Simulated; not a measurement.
# Sc6N2C8, PBE: a self-consistent calculation at fixed positions

Program: an electronic-structure code (development build), plane waves with its own PAW datasets. The cell is a crystal's, with a point defect. It was generated, and needn't be a real material.

## Input

Lengths are in Å, energies in eV and positions fractional. Keys for the starting density, mixing and convergence are left out.

```yaml
crystal:
  lattice:
    - [-0.004777, 4.43284, 0.073752]
    - [6.457698, -2.223233, -0.036521]
    - [1.744731, -0.107465, -6.363289]
  atoms:
    - { symbol: Sc, position: [0.512533, 0.996652, 0.00459] }
    - { symbol: Sc, position: [0.513947, 0.001339, 0.51483] }
    - { symbol: "N", position: [0.198936, 0.374524, 0.884304] }
    - { symbol: Sc, position: [0.828895, 0.623746, 0.088045] }
    - { symbol: Sc, position: [0.202029, 0.391558, 0.395861] }
    - { symbol: Sc, position: [0.825282, 0.622159, 0.591903] }
    - { symbol: "N", position: [0.983791, 0.006303, 0.740234] }
    - { symbol: Sc, position: [0.005798, 0.000407, 0.255129] }
    - { symbol: C, position: [0.793599, 0.254596, 0.682626] }
    - { symbol: C, position: [0.537583, 0.744756, 0.332105] }
    - { symbol: C, position: [0.208326, 0.756223, 0.321902] }
    - { symbol: C, position: [0.458709, 0.259015, 0.68895] }
    - { symbol: C, position: [0.551131, 0.7513, 0.812455] }
    - { symbol: C, position: [0.766018, 0.254545, 0.181492] }
    - { symbol: C, position: [0.45595, 0.249076, 0.194636] }
    - { symbol: C, position: [0.203218, 0.741925, 0.801566] }
kpoints:
  mp_grid: { grid: [4, 3, 3], shift: [0.5, 0.5, 0.5] }
magnetization:
  spin_polarized: false
scf:
  occupations: { method: fermi_dirac }
  lower_state_search: "off"
hamiltonian:
  pseudopotentials: { kind: paw }
  xc: pbe
basis:
  ecutwfc: 420
```

## Result

- Free energy: -15581.7158 eV per cell, -973.8572 eV per atom (its zero depends on the PAW datasets)
- Energy extrapolated to zero smearing: -15581.5922 eV per cell
- Valence electrons: 108
- k-points at the start of the run: 18
- Spin: not polarised

Electrons near each atom are the smooth valence density's integral over a sphere (radii in Å: Sc 1.40, N 1.02, C 1.06). The spheres may overlap, only waves up to 11 Å⁻¹ are summed, and the values aren't ionic charges.

| Atom | Electrons |
|---|---|
| Sc 1 | 9.88 |
| Sc 2 | 10.02 |
| N 3 | 4.24 |
| Sc 4 | 9.77 |
| Sc 5 | 9.81 |
| Sc 6 | 9.90 |
| N 7 | 4.39 |
| Sc 8 | 10.36 |
| C 9 | 3.84 |
| C 10 | 4.10 |
| C 11 | 4.15 |
| C 12 | 3.83 |
| C 13 | 3.85 |
| C 14 | 4.20 |
| C 15 | 4.21 |
| C 16 | 3.85 |

Long-wave Fourier components of the smooth valence density, as its integral over the cell times exp(-iG·r), in electrons:

| h k l | d, Å | Re | Im |
|---|---|---|---|
| 0 0 1 | 6.361 | -5.46 | -6.65 |
| 0 1 0 | 6.226 | 8.31 | 3.96 |
| 0 1 1 | 5.187 | 0.96 | -0.67 |
| 1 0 0 | 4.183 | -1.65 | 4.26 |
| 1 -1 0 | 4.166 | -2.84 | -3.23 |
| 0 1 -1 | 3.957 | 3.66 | 3.58 |
| 1 -1 -1 | 3.693 | -1.78 | 1.27 |
| 1 0 1 | 3.591 | -3.74 | -0.88 |
| 1 0 -1 | 3.406 | 1.83 | 6.97 |
| 1 -1 1 | 3.308 | -0.69 | -6.90 |
| 0 1 2 | 3.195 | -2.18 | 2.88 |
| 0 0 2 | 3.180 | -2.72 | -3.50 |
| 0 2 1 | 3.143 | 1.03 | -6.02 |
| 0 2 0 | 3.113 | 4.92 | -3.01 |

This state isn't known to be the ground state.
